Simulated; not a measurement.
# BaCu2P2O8, a composed functional: a self-consistent calculation at fixed positions

Program: an electronic-structure code (development build), plane waves with its own PAW datasets. The cell is a known structure type with other elements put in, at an estimated volume. It was generated, and needn't be a real material.

## Input

Lengths are in Å, energies in eV and positions fractional. Keys for the starting density, mixing and convergence are left out.

```yaml
crystal:
  lattice:
    - [5.21035821, 0.0, 0.0]
    - [-2.6051796, 4.51230377, 0.0]
    - [0.0, 0.0, 8.24119482]
  atoms:
    - { symbol: Ba, position: [0.0, 0.0, 0.0] }
    - { symbol: Cu, position: [0.33333, 0.66667, 0.6528] }
    - { symbol: Cu, position: [0.66667, 0.33333, 0.3472] }
    - { symbol: P, position: [0.33333, 0.66667, 0.2551] }
    - { symbol: P, position: [0.66667, 0.33333, 0.7449] }
    - { symbol: O, position: [0.4366, 0.9731, 0.229] }
    - { symbol: O, position: [0.0269, 0.4635, 0.229] }
    - { symbol: O, position: [0.5365, 0.5634, 0.229] }
    - { symbol: O, position: [0.5634, 0.0269, 0.771] }
    - { symbol: O, position: [0.9731, 0.5365, 0.771] }
    - { symbol: O, position: [0.4635, 0.4366, 0.771] }
    - { symbol: O, position: [0.33333, 0.66667, 0.4302] }
    - { symbol: O, position: [0.66667, 0.33333, 0.5698] }
kpoints:
  mp_grid: { grid: [4, 4, 3], shift: [0.0, 0.0, 0.5] }
magnetization:
  spin_polarized: false
scf:
  occupations: { method: fermi_dirac, width: 0.0723 }
  lower_state_search: "off"
hamiltonian:
  pseudopotentials: { kind: paw }
  xc: { exchange: pbe, correlation: pbe }
basis:
  ecutwfc: 420
```

## Result

- Free energy: -25248.4055 eV per cell, -1942.1850 eV per atom (its zero depends on the PAW datasets)
- Energy extrapolated to zero smearing: -25248.3225 eV per cell
- Valence electrons: 106
- k-points at the start of the run: 10
- Spin: not polarised

Electrons near each atom are the smooth valence density's integral over a sphere (radii in Å: Ba 1.40, Cu 1.40, P 1.39, O 0.95). The spheres may overlap, only waves up to 11 Å⁻¹ are summed, and the values aren't ionic charges.

| Atom | Electrons |
|---|---|
| Ba 1 | 7.26 |
| Cu 2 | 19.25 |
| Cu 3 | 19.25 |
| P 4 | 12.41 |
| P 5 | 12.41 |
| O 6 | 6.05 |
| O 7 | 6.05 |
| O 8 | 6.05 |
| O 9 | 6.05 |
| O 10 | 6.05 |
| O 11 | 6.05 |
| O 12 | 6.04 |
| O 13 | 6.04 |

Long-wave Fourier components of the smooth valence density, as its integral over the cell times exp(-iG·r), in electrons:

| h k l | d, Å | Re | Im |
|---|---|---|---|
| 0 0 1 | 8.241 | -18.9 | 0.00 |
| 1 0 0 | 4.512 | -28.8 | 0.00 |
| 0 1 0 | 4.512 | -28.8 | 0.00 |
| 1 -1 0 | 4.512 | -28.8 | 0.00 |
| 0 0 2 | 4.121 | -34.5 | 0.00 |
| 1 0 1 | 3.958 | 28.9 | 0.00 |
| 1 0 -1 | 3.958 | 6.58 | 0.00 |
| 0 1 1 | 3.958 | 6.58 | 0.00 |
| 0 1 -1 | 3.958 | 28.9 | 0.00 |
| 1 -1 1 | 3.958 | 6.58 | 0.00 |
| 1 -1 -1 | 3.958 | 28.9 | 0.00 |
| 1 0 2 | 3.043 | -2.86 | 0.00 |
| 1 0 -2 | 3.043 | 33.3 | 0.00 |
| 1 -1 2 | 3.043 | 33.3 | 0.00 |

This state isn't known to be the ground state.
